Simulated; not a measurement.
# AgPt9Bi6, revPBE: a self-consistent calculation at fixed positions

Program: an electronic-structure code (development build), plane waves with its own PAW datasets. The cell is a known structure type with other elements put in, at an estimated volume, with no exact symmetry. It was generated, and needn't be a real material.

## Input

Lengths are in Å, energies in eV and positions fractional. Keys for the starting density, mixing and convergence are left out.

```yaml
crystal:
  lattice:
    - [-0.00086228, 3.86325516, 0.00126461]
    - [6.62029486, -1.93310245, 0.00322267]
    - [1.83121012, -0.00497958, -13.97365016]
  atoms:
    - { symbol: Ag, position: [0.538097, 0.014577, 0.490662] }
    - { symbol: Pt, position: [0.078574, 0.1657, 0.780406] }
    - { symbol: Pt, position: [0.852648, 0.821099, 0.228848] }
    - { symbol: Pt, position: [0.248404, 0.415006, 0.139245] }
    - { symbol: Pt, position: [0.838218, 0.592708, 0.889927] }
    - { symbol: Bi, position: [0.474665, 0.919466, 0.807249] }
    - { symbol: Bi, position: [0.614488, 0.134373, 0.184211] }
    - { symbol: Bi, position: [0.117798, 0.303795, 0.919025] }
    - { symbol: Bi, position: [0.86409, 0.686039, 0.062144] }
    - { symbol: Pt, position: [0.100102, 0.278483, 0.535148] }
    - { symbol: Pt, position: [0.873808, 0.712144, 0.456238] }
    - { symbol: Pt, position: [0.4884, 0.003812, 0.991257] }
    - { symbol: Bi, position: [0.241296, 0.488178, 0.3753] }
    - { symbol: Bi, position: [0.687021, 0.493347, 0.63844] }
    - { symbol: Pt, position: [0.331476, 0.757285, 0.662381] }
    - { symbol: Pt, position: [0.628768, 0.239571, 0.332097] }
kpoints:
  mp_grid: { grid: [5, 3, 2], shift: [0.0, 0.5, 0.0] }
magnetization:
  spin_polarized: false
scf:
  occupations: { method: fermi_dirac, width: 0.0147 }
  lower_state_search: "off"
hamiltonian:
  pseudopotentials: { kind: paw }
  xc: revpbe
basis:
  ecutwfc: 420
```

## Result

- Free energy: -194829.2337 eV per cell, -12176.8271 eV per atom (its zero depends on the PAW datasets)
- Energy extrapolated to zero smearing: -194829.2311 eV per cell
- Valence electrons: 271
- k-points at the start of the run: 16
- Spin: not polarised

Electrons near each atom are the smooth valence density's integral over a sphere (radii in Å: Ag 1.40, Pt 1.40, Bi 1.40). The spheres may overlap, only waves up to 11 Å⁻¹ are summed, and the values aren't ionic charges.

| Atom | Electrons |
|---|---|
| Ag 1 | 18.16 |
| Pt 2 | 17.43 |
| Pt 3 | 16.90 |
| Pt 4 | 17.02 |
| Pt 5 | 17.09 |
| Bi 6 | 13.21 |
| Bi 7 | 13.23 |
| Bi 8 | 13.24 |
| Bi 9 | 12.97 |
| Pt 10 | 17.01 |
| Pt 11 | 16.87 |
| Pt 12 | 16.98 |
| Bi 13 | 13.03 |
| Bi 14 | 12.89 |
| Pt 15 | 17.10 |
| Pt 16 | 17.32 |

Long-wave Fourier components of the smooth valence density, as its integral over the cell times exp(-iG·r), in electrons:

| h k l | d, Å | Re | Im |
|---|---|---|---|
| 0 0 1 | 13.975 | -5.14 | -1.14 |
| 0 0 2 | 6.987 | 11.1 | 7.69 |
| 0 1 0 | 6.564 | 1.16 | -5.97 |
| 0 1 1 | 6.261 | -4.50 | 6.43 |
| 0 1 -1 | 5.666 | 11.5 | -3.08 |
| 0 1 2 | 5.127 | 7.62 | 8.92 |
| 0 0 3 | 4.658 | -24.8 | 3.07 |
| 0 1 -2 | 4.502 | -15.9 | -1.89 |
| 0 1 3 | 4.054 | -9.40 | 8.17 |
| 1 -1 0 | 3.707 | -12.7 | 4.44 |
| 1 0 0 | 3.706 | -3.04 | 9.19 |
| 1 -1 -1 | 3.616 | 14.0 | -0.26 |
| 1 0 1 | 3.614 | 26.7 | 5.43 |
| 0 1 -3 | 3.586 | -24.1 | 14.2 |

This state isn't known to be the ground state.
